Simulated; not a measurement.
# O3CrCe, a composed functional: a self-consistent calculation at fixed positions

Program: an electronic-structure code (development build), plane waves with its own PAW datasets. The cell matches entry 4124862 of the Crystallography Open Database, at 1.005 times its volume per atom.

## Input

Lengths are in Å, energies in eV and positions fractional. Keys for the starting density, mixing and convergence are left out.

```yaml
crystal:
  lattice:
    - [3.896249, 0.0, 0.0]
    - [0.0, 3.896249, 0.0]
    - [0.0, 0.0, 3.896249]
  atoms:
    - { symbol: O, position: [0.5, 0.5, 0.0] }
    - { symbol: O, position: [0.0, 0.5, 0.5] }
    - { symbol: O, position: [0.5, 0.0, 0.5] }
    - { symbol: Cr, position: [0.5, 0.5, 0.5], spin: 3.0 }
    - { symbol: Ce, position: [0.0, 0.0, 0.0], spin: 1.0 }
kpoints:
  mp_grid: { grid: [5, 5, 5], shift: [0, 0, 0] }
magnetization:
  spin_polarized: true
scf:
  occupations: { method: fermi_dirac }
hamiltonian:
  pseudopotentials: { kind: paw }
  xc:
    exchange: pbe
    correlation: pbe
    exx: [{ coeff: 0.385, omega: 1.197 }, { coeff: 0.115 }]
basis:
  ecutwfc: 420
```

## Result

- Free energy: -11664.5655 eV per cell, -2332.9131 eV per atom (its zero depends on the PAW datasets)
- Energy extrapolated to zero smearing: -11664.5655 eV per cell
- Valence electrons: 44
- k-points at the start of the run: 10
- Spin: collinear
- Total spin moment of the cell: about 4.0 μB

Electrons near each atom are the smooth valence density's integral over a sphere (radii in Å: O 0.95, Cr 1.40, Ce 1.40). The spheres may overlap, only waves up to 11 Å⁻¹ are summed, and the values aren't ionic charges. The spin moments are the program's own, from other spheres that don't overlap.

| Atom | Electrons | Spin moment, μB |
|---|---|---|
| O 1 | 5.77 | 0.03 |
| O 2 | 5.77 | 0.03 |
| O 3 | 5.77 | 0.03 |
| Cr 4 | 14.42 | 2.37 |
| Ce 5 | 9.11 | 0.99 |

Long-wave Fourier components of the smooth valence density, as the integral over the cell of the density times exp(-iG·r), in electrons:

| h k l | d, Å | Re | Im |
|---|---|---|---|
| 0 0 1 | 3.896 | -9.37 | 0.00 |
| 0 1 0 | 3.896 | -9.37 | 0.00 |
| 1 0 0 | 3.896 | -9.37 | 0.00 |
| 0 1 1 | 2.755 | 8.37 | 0.00 |
| 0 1 -1 | 2.755 | 8.37 | 0.00 |
| 1 0 1 | 2.755 | 8.37 | 0.00 |
| 1 0 -1 | 2.755 | 8.37 | 0.00 |
| 1 1 0 | 2.755 | 8.37 | 0.00 |
| 1 -1 0 | 2.755 | 8.37 | 0.00 |
| 1 1 1 | 2.249 | 5.58 | 0.00 |
| 1 1 -1 | 2.249 | 5.58 | 0.00 |
| 1 -1 1 | 2.249 | 5.61 | 0.00 |
| 1 -1 -1 | 2.249 | 5.58 | 0.00 |
| 0 0 2 | 1.948 | 16.5 | 0.00 |

This state isn't known to be the ground state. A hybrid can settle in a wrong state on a partly filled d or f shell, so these values are doubtful.
